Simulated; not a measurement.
# Ni2P4, PBE: a self-consistent calculation at fixed positions

Program: an electronic-structure code (development build), plane waves with its own PAW datasets. The cell is strained, with displaced atoms. It was generated, and needn't be a real material.

## Input

Lengths are in Å, energies in eV and positions fractional. Keys for the starting density, mixing and convergence are left out.

```yaml
crystal:
  lattice:
    - [3.18145, 2.864098, -0.006069]
    - [3.191195, -2.875159, -0.068746]
    - [2.839439, -0.059439, -4.964708]
  atoms:
    - { symbol: Ni, position: [0.488366, 0.030778, 0.991968] }
    - { symbol: Ni, position: [0.961082, 0.466958, 0.497121] }
    - { symbol: P, position: [0.344461, 0.087136, 0.684158] }
    - { symbol: P, position: [0.91038, 0.673728, 0.822371] }
    - { symbol: P, position: [0.667803, 0.914574, 0.328428] }
    - { symbol: P, position: [0.107934, 0.316857, 0.139531] }
kpoints:
  mp_grid: { grid: [5, 5, 4], shift: [0.0, 0.5, 0.5] }
magnetization:
  spin_polarized: false
scf:
  occupations: { method: fermi_dirac }
  lower_state_search: "off"
hamiltonian:
  pseudopotentials: { kind: paw }
  xc: pbe
basis:
  ecutwfc: 420
```

## Result

- Free energy: -14703.4113 eV per cell, -2450.5685 eV per atom (its zero depends on the PAW datasets)
- Energy extrapolated to zero smearing: -14703.3955 eV per cell
- Valence electrons: 56
- k-points at the start of the run: 50
- Spin: not polarised

Electrons near each atom are the smooth valence density's integral over a sphere (radii in Å: Ni 1.38, P 1.39). The spheres may overlap, only waves up to 11 Å⁻¹ are summed, and the values aren't ionic charges.

| Atom | Electrons |
|---|---|
| Ni 1 | 18.42 |
| Ni 2 | 17.88 |
| P 3 | 4.90 |
| P 4 | 4.64 |
| P 5 | 4.73 |
| P 6 | 4.96 |

Long-wave Fourier components of the smooth valence density, as its integral over the cell times exp(-iG·r), in electrons:

| h k l | d, Å | Re | Im |
|---|---|---|---|
| 0 0 1 | 4.930 | 0.66 | 1.04 |
| 1 0 0 | 3.985 | 1.16 | 2.39 |
| 0 1 0 | 3.953 | 2.31 | -6.15 |
| 0 1 1 | 3.887 | 24.9 | 0.41 |
| 1 0 1 | 3.827 | -24.4 | -6.20 |
| 1 1 1 | 3.181 | -1.79 | 6.71 |
| 1 -1 0 | 2.869 | -25.6 | -4.11 |
| 1 1 0 | 2.747 | -29.6 | -3.96 |
| 1 0 -1 | 2.673 | -24.4 | -3.57 |
| 0 1 -1 | 2.634 | 24.1 | -0.92 |
| 1 1 2 | 2.604 | -23.6 | -5.79 |
| 0 1 2 | 2.576 | -3.25 | -4.39 |
| 1 0 2 | 2.533 | -2.92 | 1.00 |
| 1 -1 -1 | 2.504 | -3.16 | -2.12 |

This state isn't known to be the ground state.
